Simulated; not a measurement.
# PGe, a composed functional: a self-consistent calculation at fixed positions

Program: an electronic-structure code (development build), plane waves with its own PAW datasets. The cell is a known structure type with other elements put in, at an estimated volume, with no exact symmetry. It was generated, and needn't be a real material.

## Input

Lengths are in Å, energies in eV and positions fractional. Keys for the starting density, mixing and convergence are left out.

```yaml
crystal:
  lattice:
    - [0.01095493, 2.60807405, 2.57607371]
    - [2.56961089, 0.02167401, 2.56535463]
    - [2.58437835, 2.61212244, 0.00690554]
  atoms:
    - { symbol: P, position: [0.24931, 0.251849, 0.241409] }
    - { symbol: Ge, position: [0.987771, 0.032623, 0.970295] }
kpoints:
  mp_grid: { grid: [6, 6, 6], shift: [0.0, 0.5, 0.0] }
magnetization:
  spin_polarized: false
scf:
  occupations: { method: gaussian, width: 0.0727 }
  lower_state_search: "off"
hamiltonian:
  pseudopotentials: { kind: paw }
  xc: { exchange: pbe, correlation: pbe }
basis:
  ecutwfc: 420
```

## Result

- Free energy: -5049.3676 eV per cell, -2524.6838 eV per atom (its zero depends on the PAW datasets)
- Energy extrapolated to zero smearing: -5049.3666 eV per cell
- Valence electrons: 19
- k-points at the start of the run: 108
- Spin: not polarised

Electrons near each atom are the smooth valence density's integral over a sphere (radii in Å: P 1.39, Ge 1.40). The spheres may overlap, only waves up to 11 Å⁻¹ are summed, and the values aren't ionic charges.

| Atom | Electrons |
|---|---|
| P 1 | 5.13 |
| Ge 2 | 13.54 |

Long-wave Fourier components of the smooth valence density, as its integral over the cell times exp(-iG·r), in electrons:

| h k l | d, Å | Re | Im |
|---|---|---|---|
| 1 1 1 | 2.993 | 9.54 | 2.34 |
| 0 0 1 | 2.983 | 9.54 | 0.02 |
| 1 0 0 | 2.977 | 9.58 | -1.02 |
| 0 1 0 | 2.960 | 9.37 | -3.71 |
| 1 0 1 | 2.599 | 7.32 | 2.25 |
| 0 1 1 | 2.571 | 7.60 | -0.22 |
| 1 1 0 | 2.567 | 7.53 | -1.12 |
| 1 1 2 | 1.837 | 6.73 | 1.66 |
| 2 1 1 | 1.833 | 6.85 | 0.92 |
| 0 1 -1 | 1.820 | 6.33 | -2.58 |
| 1 -1 0 | 1.819 | 6.57 | 1.88 |
| 1 0 -1 | 1.818 | 6.79 | -0.74 |
| 1 2 1 | 1.815 | 6.75 | -0.98 |
| 2 1 2 | 1.571 | 5.49 | 2.04 |

This state isn't known to be the ground state.
